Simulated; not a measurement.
# Be2C, PBE: a self-consistent calculation at fixed positions

Program: an electronic-structure code (development build), plane waves with its own PAW datasets. The cell matches entry 9009053 of the Crystallography Open Database, at 1.041 times its volume per atom.

## Input

Lengths are in Å, energies in eV and positions fractional. Keys for the starting density, mixing and convergence are left out.

```yaml
crystal:
  lattice:
    - [0.0, 2.194397, 2.194397]
    - [2.194397, 0.0, 2.194397]
    - [2.194397, 2.194397, 0.0]
  atoms:
    - { symbol: Be, position: [0.25, 0.25, 0.25] }
    - { symbol: Be, position: [0.75, 0.75, 0.75] }
    - { symbol: C, position: [0.0, 0.0, 0.0] }
kpoints:
  mp_grid: { grid: [7, 7, 7], shift: [0.0, 0.0, 0.0] }
magnetization:
  spin_polarized: false
scf:
  occupations: { method: fermi_dirac }
  lower_state_search: "off"
hamiltonian:
  pseudopotentials: { kind: paw }
  xc: pbe
basis:
  ecutwfc: 420
```

## Result

- Free energy: -437.1491 eV per cell, -145.7164 eV per atom (its zero depends on the PAW datasets)
- Energy extrapolated to zero smearing: -437.1490 eV per cell
- Valence electrons: 8
- k-points at the start of the run: 20
- Spin: not polarised

Electrons near each atom are the smooth valence density's integral over a sphere (radii in Å: Be 1.31, C 1.06). The spheres may overlap, only waves up to 11 Å⁻¹ are summed, and the values aren't ionic charges.

| Atom | Electrons |
|---|---|
| Be 1 | 2.98 |
| Be 2 | 2.98 |
| C 3 | 4.11 |

Long-wave Fourier components of the smooth valence density, as its integral over the cell times exp(-iG·r), in electrons:

| h k l | d, Å | Re | Im |
|---|---|---|---|
| 0 0 1 | 2.534 | 2.03 | 0.00 |
| 0 1 0 | 2.534 | 2.03 | 0.00 |
| 1 0 0 | 2.534 | 2.03 | 0.00 |
| 1 1 1 | 2.534 | 2.03 | 0.00 |
| 0 1 1 | 2.194 | 1.17 | 0.00 |
| 1 0 1 | 2.194 | 1.17 | 0.00 |
| 1 1 0 | 2.194 | 1.17 | 0.00 |
| 1 2 1 | 1.552 | 0.39 | 0.00 |
| 2 1 1 | 1.552 | 0.39 | 0.00 |
| 0 1 -1 | 1.552 | 0.39 | 0.00 |
| 1 0 -1 | 1.552 | 0.39 | 0.00 |
| 1 1 2 | 1.552 | 0.39 | 0.00 |
| 1 -1 0 | 1.552 | 0.39 | 0.00 |
| 0 1 2 | 1.323 | 0.17 | 0.00 |

This state isn't known to be the ground state.
